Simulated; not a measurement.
# Au7Sn2Cs4, PBE: a self-consistent calculation at fixed positions

Program: an electronic-structure code (development build), plane waves with its own PAW datasets. The cell is disordered. It was generated, and needn't be a real material.

## Input

Lengths are in Å, energies in eV and positions fractional. Keys for the starting density, mixing and convergence are left out.

```yaml
crystal:
  lattice:
    - [7.271359, 1.939714, 0.309567]
    - [-0.212702, 7.394538, -0.356412]
    - [-1.185874, -2.086043, 7.612558]
  atoms:
    - { symbol: Au, position: [0.996584, 0.983258, 0.364011] }
    - { symbol: Au, position: [0.630864, 0.961298, 0.025152] }
    - { symbol: Au, position: [0.024403, 0.342656, 0.562266] }
    - { symbol: Au, position: [0.3665, 0.803881, 0.074718] }
    - { symbol: Au, position: [0.613913, 0.914184, 0.669509] }
    - { symbol: Au, position: [0.947863, 0.963624, 0.683625] }
    - { symbol: Au, position: [0.301266, 0.920647, 0.780025] }
    - { symbol: Sn, position: [0.076761, 0.16744, 0.026589] }
    - { symbol: Sn, position: [0.598139, 0.567609, 0.682144] }
    - { symbol: Cs, position: [0.718014, 0.584513, 0.315877] }
    - { symbol: Cs, position: [0.448694, 0.333792, 0.888116] }
    - { symbol: Cs, position: [0.416746, 0.219692, 0.370601] }
    - { symbol: Cs, position: [0.981569, 0.630354, 0.964544] }
kpoints:
  mp_grid: { grid: [3, 3, 3], shift: [0.5, 0.5, 0.0] }
magnetization:
  spin_polarized: false
scf:
  occupations: { method: cold, width: 0.0266 }
  lower_state_search: "off"
hamiltonian:
  pseudopotentials: { kind: paw }
  xc: pbe
basis:
  ecutwfc: 420
```

## Result

- Free energy: -126773.4134 eV per cell, -9751.8010 eV per atom (its zero depends on the PAW datasets)
- Energy extrapolated to zero smearing: -126773.4132 eV per cell
- Valence electrons: 197
- k-points at the start of the run: 14
- Spin: not polarised

Electrons near each atom are the smooth valence density's integral over a sphere (radii in Å: Au 1.40, Sn 1.40, Cs 1.40). The spheres may overlap, only waves up to 11 Å⁻¹ are summed, and the values aren't ionic charges.

| Atom | Electrons |
|---|---|
| Au 1 | 17.73 |
| Au 2 | 17.85 |
| Au 3 | 17.78 |
| Au 4 | 17.86 |
| Au 5 | 18.00 |
| Au 6 | 17.87 |
| Au 7 | 17.95 |
| Sn 8 | 12.14 |
| Sn 9 | 12.23 |
| Cs 10 | 6.72 |
| Cs 11 | 6.75 |
| Cs 12 | 6.72 |
| Cs 13 | 6.74 |

Long-wave Fourier components of the smooth valence density, as its integral over the cell times exp(-iG·r), in electrons:

| h k l | d, Å | Re | Im |
|---|---|---|---|
| 0 0 1 | 7.561 | 4.81 | 35.0 |
| 1 0 0 | 7.290 | 2.68 | 1.48 |
| 0 1 0 | 6.935 | 58.8 | 19.0 |
| 0 1 -1 | 5.997 | 22.2 | 6.00 |
| 1 1 0 | 5.571 | -3.25 | -32.7 |
| 1 0 -1 | 5.565 | -24.1 | -7.45 |
| 1 1 -1 | 5.329 | -13.1 | 4.99 |
| 1 0 1 | 4.980 | -31.3 | -24.3 |
| 1 -1 0 | 4.612 | 12.2 | 24.5 |
| 0 1 1 | 4.528 | 3.28 | 25.0 |
| 1 -1 1 | 4.151 | -32.8 | -0.42 |
| 1 1 1 | 3.946 | 1.26 | -8.65 |
| 0 1 -2 | 3.785 | -22.0 | -14.4 |
| 0 0 2 | 3.780 | 4.11 | -25.4 |

This state isn't known to be the ground state.
